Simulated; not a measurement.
# Zn15O16, r2SCAN: a self-consistent calculation at fixed positions

Program: an electronic-structure code (development build), plane waves with its own PAW datasets. The cell is a crystal's, with a point defect. It was generated, and needn't be a real material.

## Input

Lengths are in Å, energies in eV and positions fractional. Keys for the starting density, mixing and convergence are left out.

```yaml
crystal:
  lattice:
    - [6.52369319, 0.0, 0.0]
    - [-3.2618466, 5.64968403, 0.0]
    - [0.0, 0.0, 10.5357645]
  atoms:
    - { symbol: Zn, position: [0.166666667, 0.833333333, 0.5] }
    - { symbol: Zn, position: [0.166666667, 0.333333333, 0.0] }
    - { symbol: Zn, position: [0.166666667, 0.333333333, 0.5] }
    - { symbol: Zn, position: [0.666666667, 0.833333333, 0.0] }
    - { symbol: Zn, position: [0.666666667, 0.833333333, 0.5] }
    - { symbol: Zn, position: [0.666666667, 0.333333333, 0.0] }
    - { symbol: Zn, position: [0.666666667, 0.333333333, 0.5] }
    - { symbol: Zn, position: [0.333333333, 0.666666667, 0.25] }
    - { symbol: Zn, position: [0.333333333, 0.666666667, 0.75] }
    - { symbol: Zn, position: [0.333333333, 0.166666667, 0.25] }
    - { symbol: Zn, position: [0.333333333, 0.166666667, 0.75] }
    - { symbol: Zn, position: [0.833333333, 0.666666667, 0.25] }
    - { symbol: Zn, position: [0.833333333, 0.666666667, 0.75] }
    - { symbol: Zn, position: [0.833333333, 0.166666667, 0.25] }
    - { symbol: Zn, position: [0.833333333, 0.166666667, 0.75] }
    - { symbol: O, position: [0.166666667, 0.833333333, 0.1895], spin: 0.5 }
    - { symbol: O, position: [0.166666667, 0.833333333, 0.6895] }
    - { symbol: O, position: [0.166666667, 0.333333333, 0.1895] }
    - { symbol: O, position: [0.166666667, 0.333333333, 0.6895] }
    - { symbol: O, position: [0.666666667, 0.833333333, 0.1895] }
    - { symbol: O, position: [0.666666667, 0.833333333, 0.6895] }
    - { symbol: O, position: [0.666666667, 0.333333333, 0.1895] }
    - { symbol: O, position: [0.666666667, 0.333333333, 0.6895] }
    - { symbol: O, position: [0.333333333, 0.666666667, 0.4395] }
    - { symbol: O, position: [0.333333333, 0.666666667, 0.9395], spin: 0.5 }
    - { symbol: O, position: [0.333333333, 0.166666667, 0.4395] }
    - { symbol: O, position: [0.333333333, 0.166666667, 0.9395], spin: 0.5 }
    - { symbol: O, position: [0.833333333, 0.666666667, 0.4395] }
    - { symbol: O, position: [0.833333333, 0.666666667, 0.9395], spin: 0.5 }
    - { symbol: O, position: [0.833333333, 0.166666667, 0.4395] }
    - { symbol: O, position: [0.833333333, 0.166666667, 0.9395] }
kpoints:
  mp_grid: { grid: [3, 3, 2], shift: [0.0, 0.0, 0.5] }
magnetization:
  spin_polarized: true
scf:
  occupations: { method: fermi_dirac }
hamiltonian:
  pseudopotentials: { kind: paw }
  xc: r2scan
basis:
  ecutwfc: 500
```

## Result

- Free energy: -58986.5915 eV per cell, -1902.7933 eV per atom (its zero depends on the PAW datasets)
- Energy extrapolated to zero smearing: -58986.4992 eV per cell
- Valence electrons: 276
- k-points at the start of the run: 4
- Spin: collinear

Electrons near each atom are the smooth valence density's integral over a sphere (radii in Å: Zn 1.40, O 0.95). The spheres may overlap, only waves up to 11 Å⁻¹ are summed, and the values aren't ionic charges. The spin moments are the program's own, from other spheres that don't overlap.

| Atom | Electrons | Spin moment, μB |
|---|---|---|
| Zn 1 | 11.73 | 0.00 |
| Zn 2 | 11.70 | 0.03 |
| Zn 3 | 11.73 | 0.00 |
| Zn 4 | 11.70 | 0.03 |
| Zn 5 | 11.73 | 0.00 |
| Zn 6 | 11.70 | 0.03 |
| Zn 7 | 11.73 | 0.00 |
| Zn 8 | 11.72 | 0.01 |
| Zn 9 | 11.72 | 0.01 |
| Zn 10 | 11.72 | 0.01 |
| Zn 11 | 11.72 | 0.01 |
| Zn 12 | 11.72 | 0.01 |
| Zn 13 | 11.72 | 0.01 |
| Zn 14 | 11.74 | 0.00 |
| Zn 15 | 11.74 | 0.00 |
| O 16 | 5.60 | 0.27 |
| O 17 | 5.73 | 0.02 |
| O 18 | 5.73 | 0.01 |
| O 19 | 5.74 | 0.01 |
| O 20 | 5.73 | 0.01 |
| O 21 | 5.74 | 0.01 |
| O 22 | 5.73 | 0.01 |
| O 23 | 5.74 | 0.01 |
| O 24 | 5.73 | 0.02 |
| O 25 | 5.58 | 0.38 |
| O 26 | 5.73 | 0.02 |
| O 27 | 5.58 | 0.38 |
| O 28 | 5.73 | 0.02 |
| O 29 | 5.58 | 0.38 |
| O 30 | 5.73 | 0.00 |
| O 31 | 5.73 | 0.01 |

Long-wave Fourier components of the smooth valence density, as its integral over the cell times exp(-iG·r), in electrons:

| h k l | d, Å | Re | Im |
|---|---|---|---|
| 0 0 1 | 10.536 | -11.4 | -0.02 |
| 0 1 0 | 5.650 | -5.20 | -9.06 |
| 1 0 0 | 5.650 | -5.20 | 9.06 |
| 1 -1 0 | 5.650 | 5.20 | 9.06 |
| 0 0 2 | 5.268 | -10.3 | -0.06 |
| 0 1 1 | 4.979 | -5.04 | -8.78 |
| 0 1 -1 | 4.979 | -5.06 | -8.78 |
| 1 0 1 | 4.979 | -5.06 | 8.78 |
| 1 0 -1 | 4.979 | -5.04 | 8.78 |
| 1 -1 1 | 4.979 | 5.04 | 8.78 |
| 1 -1 -1 | 4.979 | 5.06 | 8.78 |
| 0 1 2 | 3.853 | -4.61 | -8.07 |
| 0 1 -2 | 3.853 | -4.67 | -8.09 |
| 1 0 2 | 3.853 | -4.67 | 8.09 |

This state isn't known to be the ground state.
